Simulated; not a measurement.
# O6CoReSr2, a composed functional +U: a self-consistent calculation at fixed positions

Program: an electronic-structure code (development build), plane waves with its own PAW datasets. The cell is strained, with displaced atoms. It was generated, and needn't be a real material.

## Input

Lengths are in Å, energies in eV and positions fractional. Keys for the starting density, mixing and convergence are left out.

```yaml
crystal:
  lattice:
    - [0.013266, 5.598705, -0.002667]
    - [5.654344, 0.013266, 0.029845]
    - [2.812475, 2.807891, -4.000602]
  atoms:
    - { symbol: O, position: [0.238684, 0.305987, 0.992469] }
    - { symbol: O, position: [0.292772, 0.756003, 0.002757] }
    - { symbol: O, position: [0.770074, 0.704652, 0.997022] }
    - { symbol: O, position: [0.704163, 0.234634, 0.993102] }
    - { symbol: Co, position: [0.996533, 0.986155, 0.999721] }
    - { symbol: Re, position: [0.475274, 0.499793, 0.012169] }
    - { symbol: Sr, position: [0.747163, 0.249566, 0.487094] }
    - { symbol: Sr, position: [0.259392, 0.744562, 0.48853] }
    - { symbol: O, position: [0.275401, 0.277411, 0.480113] }
    - { symbol: O, position: [0.748013, 0.752329, 0.501665] }
kpoints:
  mp_grid: { grid: [4, 4, 5], shift: [0.5, 0.5, 0.0] }
magnetization:
  spin_polarized: false
scf:
  occupations: { method: fermi_dirac }
  lower_state_search: "off"
hamiltonian:
  pseudopotentials: { kind: paw }
  xc: { exchange: r2scan, correlation: pbesol }
  hubbard:
    projectors: all-electron-ortho-atomic
    sites:
      - { species: Co, l: d, u_eff: 6.7 }
      - { species: Re, l: d, u_eff: 3.61 }
basis:
  ecutwfc: 500
```

## Result

- Free energy: -26571.4521 eV per cell, -2657.1452 eV per atom (its zero depends on the PAW datasets)
- Energy extrapolated to zero smearing: -26571.3734 eV per cell
- Valence electrons: 88
- k-points at the start of the run: 40
- Spin: not polarised

Electrons near each atom are the smooth valence density's integral over a sphere (radii in Å: O 0.95, Co 1.39, Re 1.40, Sr 1.40). The spheres may overlap, only waves up to 11 Å⁻¹ are summed, and the values aren't ionic charges.

| Atom | Electrons |
|---|---|
| O 1 | 5.84 |
| O 2 | 5.89 |
| O 3 | 5.77 |
| O 4 | 5.75 |
| Co 5 | 16.48 |
| Re 6 | 14.97 |
| Sr 7 | 7.99 |
| Sr 8 | 8.00 |
| O 9 | 5.81 |
| O 10 | 5.75 |

Eigenvalues of the Hubbard occupation matrices (for one spin):

- Co 5 3d: 0.11 0.62 0.99 0.99 1.00
- Re 6 5d: 0.39 0.41 0.42 0.44 0.68

Long-wave Fourier components of the smooth valence density, as its integral over the cell times exp(-iG·r), in electrons:

| h k l | d, Å | Re | Im |
|---|---|---|---|
| 0 1 0 | 4.646 | -0.24 | 1.48 |
| 0 1 1 | 4.600 | 1.65 | 2.07 |
| 1 0 1 | 4.594 | 2.36 | -0.47 |
| 1 0 0 | 4.590 | 0.40 | -1.15 |
| 0 0 1 | 4.014 | 22.3 | -1.82 |
| 1 1 1 | 3.988 | 21.4 | 1.10 |
| 1 -1 0 | 3.969 | 21.6 | 1.57 |
| 1 1 0 | 2.839 | 19.2 | 4.81 |
| 1 -1 1 | 2.834 | 19.0 | -0.18 |
| 0 2 1 | 2.827 | 20.9 | 0.99 |
| 1 1 2 | 2.820 | 18.6 | 3.62 |
| 1 -1 -1 | 2.811 | 18.5 | 0.30 |
| 2 0 1 | 2.799 | 20.6 | 1.75 |
| 0 1 -1 | 2.429 | 3.97 | 0.43 |

This state isn't known to be the ground state.
